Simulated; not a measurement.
# C4H6, PBE: a self-consistent calculation at fixed positions

Program: an electronic-structure code (development build), plane waves with its own PAW datasets. The cell is strained, with displaced atoms. It was generated, and needn't be a real material.

## Input

Lengths are in Å, energies in eV and positions fractional. Keys for the starting density, mixing and convergence are left out.

```yaml
crystal:
  lattice:
    - [3.499319, 3.140065, -0.013552]
    - [3.519942, -3.162937, 0.007143]
    - [0.770224, 0.010334, -3.907739]
  atoms:
    - { symbol: C, position: [0.067158, 0.081143, 0.901979] }
    - { symbol: C, position: [0.939033, 0.893962, 0.078034] }
    - { symbol: C, position: [0.273374, 0.257335, 0.733821] }
    - { symbol: C, position: [0.731399, 0.717817, 0.299453] }
    - { symbol: H, position: [0.29488, 0.253908, 0.426477] }
    - { symbol: H, position: [0.730875, 0.744536, 0.564037] }
    - { symbol: H, position: [0.47727, 0.226731, 0.753507] }
    - { symbol: H, position: [0.784428, 0.518251, 0.221109] }
    - { symbol: H, position: [0.510409, 0.787214, 0.240158] }
    - { symbol: H, position: [0.227164, 0.484485, 0.749474] }
kpoints:
  mp_grid: { grid: [4, 4, 5], shift: [0.5, 0.0, 0.5] }
magnetization:
  spin_polarized: false
scf:
  occupations: { method: fermi_dirac, width: 0.0971 }
  lower_state_search: "off"
hamiltonian:
  pseudopotentials: { kind: paw }
  xc: pbe
basis:
  ecutwfc: 420
```

## Result

- Free energy: -1097.3606 eV per cell, -109.7361 eV per atom (its zero depends on the PAW datasets)
- Energy extrapolated to zero smearing: -1097.3606 eV per cell
- Valence electrons: 22
- k-points at the start of the run: 40
- Spin: not polarised

Electrons near each atom are the smooth valence density's integral over a sphere (radii in Å: C 1.06, H 0.66). The spheres may overlap, only waves up to 11 Å⁻¹ are summed, and the values aren't ionic charges.

| Atom | Electrons |
|---|---|
| C 1 | 4.76 |
| C 2 | 4.63 |
| C 3 | 4.86 |
| C 4 | 4.76 |
| H 5 | 0.74 |
| H 6 | 0.88 |
| H 7 | 1.04 |
| H 8 | 0.95 |
| H 9 | 0.85 |
| H 10 | 0.88 |

Long-wave Fourier components of the smooth valence density, as its integral over the cell times exp(-iG·r), in electrons:

| h k l | d, Å | Re | Im |
|---|---|---|---|
| 0 1 0 | 4.667 | 3.19 | 0.34 |
| 1 0 0 | 4.631 | 3.39 | -0.16 |
| 0 0 1 | 3.907 | 2.53 | 0.41 |
| 1 1 0 | 3.443 | -4.33 | -0.01 |
| 1 0 1 | 3.208 | 11.1 | -0.32 |
| 0 1 1 | 3.202 | 10.9 | 0.52 |
| 1 -1 0 | 3.151 | 10.9 | -1.06 |
| 1 1 1 | 2.875 | 2.54 | 0.36 |
| 0 1 -1 | 2.825 | -3.12 | -0.66 |
| 1 0 -1 | 2.805 | -2.31 | -0.52 |
| 1 -1 1 | 2.461 | 0.94 | 0.16 |
| 1 -1 -1 | 2.445 | 1.56 | -0.62 |
| 1 1 -1 | 2.365 | 4.94 | 0.09 |
| 0 2 0 | 2.333 | -2.84 | -0.27 |

This state isn't known to be the ground state.
